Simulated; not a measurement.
# GeCsSe3, PBE with spin-orbit coupling: a self-consistent calculation at fixed positions

Program: an electronic-structure code (development build), plane waves with its own PAW datasets. The cell is a known structure type with other elements put in, at an estimated volume. It was generated, and needn't be a real material.

## Input

Lengths are in Å, energies in eV and positions fractional. Keys for the starting density, mixing and convergence are left out.

```yaml
crystal:
  lattice:
    - [5.429326, 0.0, 0.0]
    - [0.0, 5.429326, 0.0]
    - [0.0, 0.0, 5.429326]
  atoms:
    - { symbol: Ge, position: [0.0, 0.0, 0.0] }
    - { symbol: Cs, position: [0.5, 0.5, 0.5] }
    - { symbol: Se, position: [0.5, 0.0, 0.0] }
    - { symbol: Se, position: [0.0, 0.5, 0.0] }
    - { symbol: Se, position: [0.0, 0.0, 0.5] }
kpoints:
  mp_grid: { grid: [4, 4, 4], shift: [0.0, 0.0, 0.0] }
magnetization:
  noncollinear: true
  spin_orbit: true
scf:
  occupations: { method: fermi_dirac }
hamiltonian:
  pseudopotentials: { kind: paw_fr }
  xc: pbe
basis:
  ecutwfc: 420
```

## Result

- Free energy: -26379.0475 eV per cell, -5275.8095 eV per atom (its zero depends on the PAW datasets)
- Energy extrapolated to zero smearing: -26378.9438 eV per cell
- Valence electrons: 71
- k-points at the start of the run: 10
- Spin: spinor wavefunctions, with every site's spin moment under 0.01 μB

Electrons near each atom are the smooth valence density's integral over a sphere (radii in Å: Ge 1.40, Cs 1.40, Se 1.40). The spheres may overlap, only waves up to 11 Å⁻¹ are summed, and the values aren't ionic charges.

| Atom | Electrons |
|---|---|
| Ge 1 | 12.66 |
| Cs 2 | 6.68 |
| Se 3 | 14.81 |
| Se 4 | 14.81 |
| Se 5 | 14.81 |

Long-wave Fourier components of the smooth valence density, as its integral over the cell times exp(-iG·r), in electrons:

| h k l | d, Å | Re | Im |
|---|---|---|---|
| 0 0 1 | 5.429 | 19.9 | 0.00 |
| 0 1 0 | 5.429 | 19.9 | 0.00 |
| 1 0 0 | 5.429 | 19.9 | 0.00 |
| 0 1 1 | 3.839 | 2.70 | 0.00 |
| 0 1 -1 | 3.839 | 2.70 | 0.00 |
| 1 0 1 | 3.839 | 2.70 | 0.00 |
| 1 0 -1 | 3.839 | 2.70 | 0.00 |
| 1 1 0 | 3.839 | 2.70 | 0.00 |
| 1 -1 0 | 3.839 | 2.70 | 0.00 |
| 1 1 1 | 3.135 | -26.9 | 0.00 |
| 1 1 -1 | 3.135 | -26.9 | 0.00 |
| 1 -1 1 | 3.135 | -26.9 | 0.00 |
| 1 -1 -1 | 3.135 | -26.9 | 0.00 |
| 0 0 2 | 2.715 | 41.7 | 0.00 |

This state isn't known to be the ground state.
